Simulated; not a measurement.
# U2Ge2Te2, r2SCAN +U: a self-consistent calculation at fixed positions

Program: an electronic-structure code (development build), plane waves with its own PAW datasets. The cell matches entry 1537531 of the Crystallography Open Database, at 1.038 times its volume per atom.

## Input

Lengths are in Å, energies in eV and positions fractional. Keys for the starting density, mixing and convergence are left out.

```yaml
crystal:
  lattice:
    - [-2.07871632, 2.07871632, 8.91137355]
    - [2.07871632, -2.07871632, 8.91137355]
    - [2.07871632, 2.07871632, -8.91137355]
  atoms:
    - { symbol: U, position: [0.123, 0.123, 0.0], spin: 2.0 }
    - { symbol: U, position: [0.877, 0.877, 0.0], spin: -2.0 }
    - { symbol: Ge, position: [0.5, 0.0, 0.5] }
    - { symbol: Ge, position: [0.0, 0.5, 0.5] }
    - { symbol: Te, position: [0.3123, 0.3123, 0.0] }
    - { symbol: Te, position: [0.6877, 0.6877, 0.0] }
kpoints:
  mp_grid: { grid: [5, 5, 6], shift: [0.0, 0.0, 0.5] }
magnetization:
  spin_polarized: true
scf:
  occupations: { method: fermi_dirac }
hamiltonian:
  pseudopotentials: { kind: paw }
  xc: r2scan
  hubbard:
    projectors: all-electron-ortho-atomic
    sites: [{ species: U, l: f, u_eff: 4.54 }]
basis:
  ecutwfc: 500
```

## Result

- Free energy: -50795.7190 eV per cell, -8465.9532 eV per atom (its zero depends on the PAW datasets)
- Energy extrapolated to zero smearing: -50795.6645 eV per cell
- Valence electrons: 88
- k-points at the start of the run: 45
- Spin: collinear
- Total spin moment of the cell: about 0.0 μB

Electrons near each atom are the smooth valence density's integral over a sphere (radii in Å: U 1.40, Ge 1.40, Te 1.40). The spheres may overlap, only waves up to 11 Å⁻¹ are summed, and the values aren't ionic charges. The spin moments are the program's own, from other spheres that don't overlap.

| Atom | Electrons | Spin moment, μB |
|---|---|---|
| U 1 | 10.96 | 2.71 |
| U 2 | 10.96 | -2.70 |
| Ge 3 | 12.95 | -0.01 |
| Ge 4 | 12.95 | -0.01 |
| Te 5 | 14.22 | 0.05 |
| Te 6 | 14.22 | -0.05 |

Long-wave Fourier components of the smooth valence density, as the integral over the cell of the density times exp(-iG·r), in electrons:

| h k l | d, Å | Re | Im |
|---|---|---|---|
| 1 1 -1 | 8.911 | 6.09 | 0.00 |
| 2 2 -2 | 4.456 | 5.48 | -0.01 |
| 0 1 0 | 4.049 | 2.71 | -0.01 |
| 0 1 -1 | 4.049 | 2.73 | 0.01 |
| 1 0 0 | 4.049 | 2.71 | -0.01 |
| 1 0 -1 | 4.049 | 2.73 | 0.01 |
| 1 2 -2 | 3.406 | 10.3 | -0.01 |
| 1 2 -1 | 3.406 | 10.3 | 0.00 |
| 2 1 -2 | 3.406 | 10.3 | -0.01 |
| 2 1 -1 | 3.406 | 10.3 | 0.00 |
| 3 3 -3 | 2.970 | 31.3 | -0.01 |
| 0 0 1 | 2.940 | 9.99 | -0.02 |
| 1 -1 0 | 2.940 | 10.0 | 0.00 |
| 0 2 -1 | 2.792 | -30.8 | 0.00 |

This state isn't known to be the ground state. An open f shell has many self-consistent states, and a run often ends in a higher one.
